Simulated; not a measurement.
# HfLi2F6, PBEsol: a self-consistent calculation at fixed positions

Program: an electronic-structure code (development build), plane waves with its own PAW datasets. The cell is a known structure type with other elements put in, at an estimated volume, with no exact symmetry. It was generated, and needn't be a real material.

## Input

Lengths are in Å, energies in eV and positions fractional. Keys for the starting density, mixing and convergence are left out.

```yaml
crystal:
  lattice:
    - [2.5210004, 4.24145314, 0.01966831]
    - [-2.47572392, 4.21531226, 0.0599589]
    - [-0.0376181, 0.0429246, 4.42942031]
  atoms:
    - { symbol: Hf, position: [0.986927, 0.01417, 0.014461] }
    - { symbol: Li, position: [0.340252, 0.328028, 0.507376] }
    - { symbol: Li, position: [0.670142, 0.668184, 0.497841] }
    - { symbol: F, position: [0.022471, 0.314344, 0.240384] }
    - { symbol: F, position: [0.667302, 0.001441, 0.238969] }
    - { symbol: F, position: [0.343916, 0.667517, 0.253011] }
    - { symbol: F, position: [0.681192, 0.332868, 0.719002] }
    - { symbol: F, position: [0.304728, 0.99447, 0.734108] }
    - { symbol: F, position: [0.013688, 0.684524, 0.736049] }
kpoints:
  mp_grid: { grid: [4, 4, 4], shift: [0.0, 0.0, 0.5] }
magnetization:
  spin_polarized: false
scf:
  occupations: { method: fermi_dirac }
  lower_state_search: "off"
hamiltonian:
  pseudopotentials: { kind: paw }
  xc: pbesol
basis:
  ecutwfc: 420
```

## Result

- Free energy: -20820.3188 eV per cell, -2313.3688 eV per atom (its zero depends on the PAW datasets)
- Energy extrapolated to zero smearing: -20820.3188 eV per cell
- Valence electrons: 74
- k-points at the start of the run: 32
- Spin: not polarised

Electrons near each atom are the smooth valence density's integral over a sphere (radii in Å: Hf 1.40, Li 1.40, F 0.96). The spheres may overlap, only waves up to 11 Å⁻¹ are summed, and the values aren't ionic charges.

| Atom | Electrons |
|---|---|
| Hf 1 | 24.95 |
| Li 2 | 3.68 |
| Li 3 | 3.74 |
| F 4 | 6.81 |
| F 5 | 6.81 |
| F 6 | 6.75 |
| F 7 | 6.77 |
| F 8 | 6.78 |
| F 9 | 6.76 |

Long-wave Fourier components of the smooth valence density, as its integral over the cell times exp(-iG·r), in electrons:

| h k l | d, Å | Re | Im |
|---|---|---|---|
| 0 0 1 | 4.428 | 14.6 | -1.88 |
| 1 0 0 | 4.322 | 19.5 | 0.31 |
| 0 1 0 | 4.281 | 19.7 | -1.66 |
| 1 1 0 | 4.228 | 20.6 | -1.03 |
| 0 1 1 | 3.116 | 19.0 | -3.12 |
| 1 0 -1 | 3.100 | 19.4 | 1.22 |
| 1 1 1 | 3.088 | 18.3 | 0.44 |
| 1 0 1 | 3.086 | 20.1 | 1.45 |
| 0 1 -1 | 3.042 | 20.5 | 0.15 |
| 1 1 -1 | 3.029 | 17.9 | -0.33 |
| 1 -1 0 | 2.498 | 5.50 | 2.95 |
| 2 1 0 | 2.466 | 3.17 | 1.44 |
| 1 2 0 | 2.443 | 3.39 | -0.81 |
| 0 0 2 | 2.214 | -9.40 | -6.90 |

This state isn't known to be the ground state.
